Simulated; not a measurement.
# Tl3Se3As, a composed functional: a self-consistent calculation at fixed positions

Program: an electronic-structure code (development build), plane waves with its own PAW datasets. The cell is disordered. It was generated, and needn't be a real material.

## Input

Lengths are in Å, energies in eV and positions fractional. Keys for the starting density, mixing and convergence are left out.

```yaml
crystal:
  lattice:
    - [6.927476, -0.252797, -1.004847]
    - [-0.104315, 6.043057, 0.228279]
    - [-0.281094, 0.790317, 5.078351]
  atoms:
    - { symbol: Tl, position: [0.712865, 0.819046, 0.059043] }
    - { symbol: Tl, position: [0.574419, 0.141708, 0.441837] }
    - { symbol: Tl, position: [0.133164, 0.294283, 0.60186] }
    - { symbol: Se, position: [0.500183, 0.618186, 0.550783] }
    - { symbol: Se, position: [0.158339, 0.96983, 0.169492] }
    - { symbol: Se, position: [0.868822, 0.348469, 0.017243] }
    - { symbol: As, position: [0.989612, 0.77615, 0.655908] }
kpoints:
  mp_grid: { grid: [3, 3, 4], shift: [0.5, 0.0, 0.0] }
magnetization:
  spin_polarized: false
scf:
  occupations: { method: cold, width: 0.0873 }
  lower_state_search: "off"
hamiltonian:
  pseudopotentials: { kind: paw }
  xc:
    exchange: { pbe: { weight: 1.0, kappa: 0.936, mu: 0.2797 } }
    correlation: { pbe: { weight: 1.0, beta: 0.0776 } }
basis:
  ecutwfc: 420
```

## Result

- Free energy: -56006.0794 eV per cell, -8000.8685 eV per atom (its zero depends on the PAW datasets)
- Energy extrapolated to zero smearing: -56006.0762 eV per cell
- Valence electrons: 102
- k-points at the start of the run: 19
- Spin: not polarised

Electrons near each atom are the smooth valence density's integral over a sphere (radii in Å: Tl 1.40, Se 1.40, As 1.40). The spheres may overlap, only waves up to 11 Å⁻¹ are summed, and the values aren't ionic charges.

| Atom | Electrons |
|---|---|
| Tl 1 | 11.22 |
| Tl 2 | 11.20 |
| Tl 3 | 11.20 |
| Se 4 | 14.76 |
| Se 5 | 14.73 |
| Se 6 | 14.77 |
| As 7 | 13.57 |

Long-wave Fourier components of the smooth valence density, as the integral over the cell of the density times exp(-iG·r), in electrons:

| h k l | d, Å | Re | Im |
|---|---|---|---|
| 1 0 0 | 6.860 | 11.8 | 7.06 |
| 0 1 0 | 5.935 | 5.63 | 4.90 |
| 0 0 1 | 4.956 | -7.87 | 0.14 |
| 1 -1 0 | 4.535 | 8.26 | -3.33 |
| 1 0 -1 | 4.447 | 19.2 | 7.75 |
| 1 1 0 | 4.443 | 3.11 | -12.3 |
| 0 1 1 | 4.203 | 1.06 | -19.4 |
| 1 -1 -1 | 3.909 | -3.23 | -8.79 |
| 1 0 1 | 3.692 | 16.9 | 18.0 |
| 0 1 -1 | 3.501 | 11.9 | 11.6 |
| 2 0 0 | 3.430 | 13.6 | -15.3 |
| 1 1 1 | 3.328 | -12.0 | -21.0 |
| 1 1 -1 | 3.288 | 7.18 | -12.0 |
| 2 0 -1 | 3.117 | -20.9 | -2.75 |

This state isn't known to be the ground state.
